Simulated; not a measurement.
# W8O4, r2SCAN: a self-consistent calculation at fixed positions

Program: an electronic-structure code (development build), plane waves with its own PAW datasets. The cell is a slab in vacuum. It was generated, and needn't be a real material.

## Input

Lengths are in Å, energies in eV and positions fractional. Keys for the starting density, mixing and convergence are left out.

```yaml
crystal:
  lattice:
    - [7.064665, 0.0, 0.0]
    - [-0.016494, -3.764882, 0.0]
    - [0.0, 0.0, 22.54368056]
  atoms:
    - { symbol: W, position: [0.190849, 0.253496, 0.54185586] }
    - { symbol: W, position: [0.680307, 0.753116, 0.3770458] }
    - { symbol: W, position: [0.3111, 0.225671, 0.40096321] }
    - { symbol: W, position: [0.842623, 0.75437, 0.51615615] }
    - { symbol: O, position: [0.912257, 0.227332, 0.59404194] }
    - { symbol: O, position: [0.407822, 0.756751, 0.59724991] }
    - { symbol: O, position: [0.614172, 0.285362, 0.46536284] }
    - { symbol: O, position: [0.106478, 0.732811, 0.45837143] }
    - { symbol: W, position: [0.907928, 0.238477, 0.43059022] }
    - { symbol: W, position: [0.416302, 0.761144, 0.48509199] }
    - { symbol: W, position: [0.595534, 0.240593, 0.56411572] }
    - { symbol: W, position: [0.106314, 0.744926, 0.6229542] }
kpoints:
  mp_grid: { grid: [3, 5, 1], shift: [0.0, 0.0, 0.0] }
magnetization:
  spin_polarized: false
scf:
  occupations: { method: fermi_dirac, width: 0.0194 }
  lower_state_search: "off"
hamiltonian:
  pseudopotentials: { kind: paw }
  xc: r2scan
efield:
  axis: 3
  dipole_correction: true
basis:
  ecutwfc: 500
```

## Result

- Free energy: -85426.2124 eV per cell, -7118.8510 eV per atom (its zero depends on the PAW datasets)
- Energy extrapolated to zero smearing: -85426.2026 eV per cell
- Valence electrons: 136
- k-points at the start of the run: 8
- Spin: not polarised

Electrons near each atom are the smooth valence density's integral over a sphere (radii in Å: W 1.40, O 0.95). The spheres may overlap, only waves up to 11 Å⁻¹ are summed, and the values aren't ionic charges.

| Atom | Electrons |
|---|---|
| W 1 | 12.39 |
| W 2 | 12.03 |
| W 3 | 12.06 |
| W 4 | 12.34 |
| O 5 | 5.57 |
| O 6 | 5.54 |
| O 7 | 5.59 |
| O 8 | 5.59 |
| W 9 | 12.35 |
| W 10 | 12.40 |
| W 11 | 12.21 |
| W 12 | 12.15 |

Long-wave Fourier components of the smooth valence density, as its integral over the cell times exp(-iG·r), in electrons:

| h k l | d, Å | Re | Im |
|---|---|---|---|
| 0 0 1 | 22.544 | -119 | -0.88 |
| 0 0 2 | 11.272 | 74.9 | 0.78 |
| 0 0 3 | 7.515 | -25.8 | 0.43 |
| 1 0 0 | 7.065 | 0.83 | -1.55 |
| 1 0 1 | 6.741 | 7.75 | 8.13 |
| 1 0 -1 | 6.741 | -8.02 | -5.96 |
| 1 0 2 | 5.986 | -11.6 | -8.48 |
| 1 0 -2 | 5.986 | 8.71 | 8.70 |
| 0 0 4 | 5.636 | -9.27 | -1.95 |
| 1 0 3 | 5.147 | 8.44 | 1.78 |
| 1 0 -3 | 5.147 | -2.68 | -4.82 |
| 0 0 5 | 4.509 | 21.9 | 2.70 |
| 1 0 4 | 4.406 | -1.03 | 7.69 |
| 1 0 -4 | 4.406 | -5.66 | -2.59 |

This state isn't known to be the ground state.
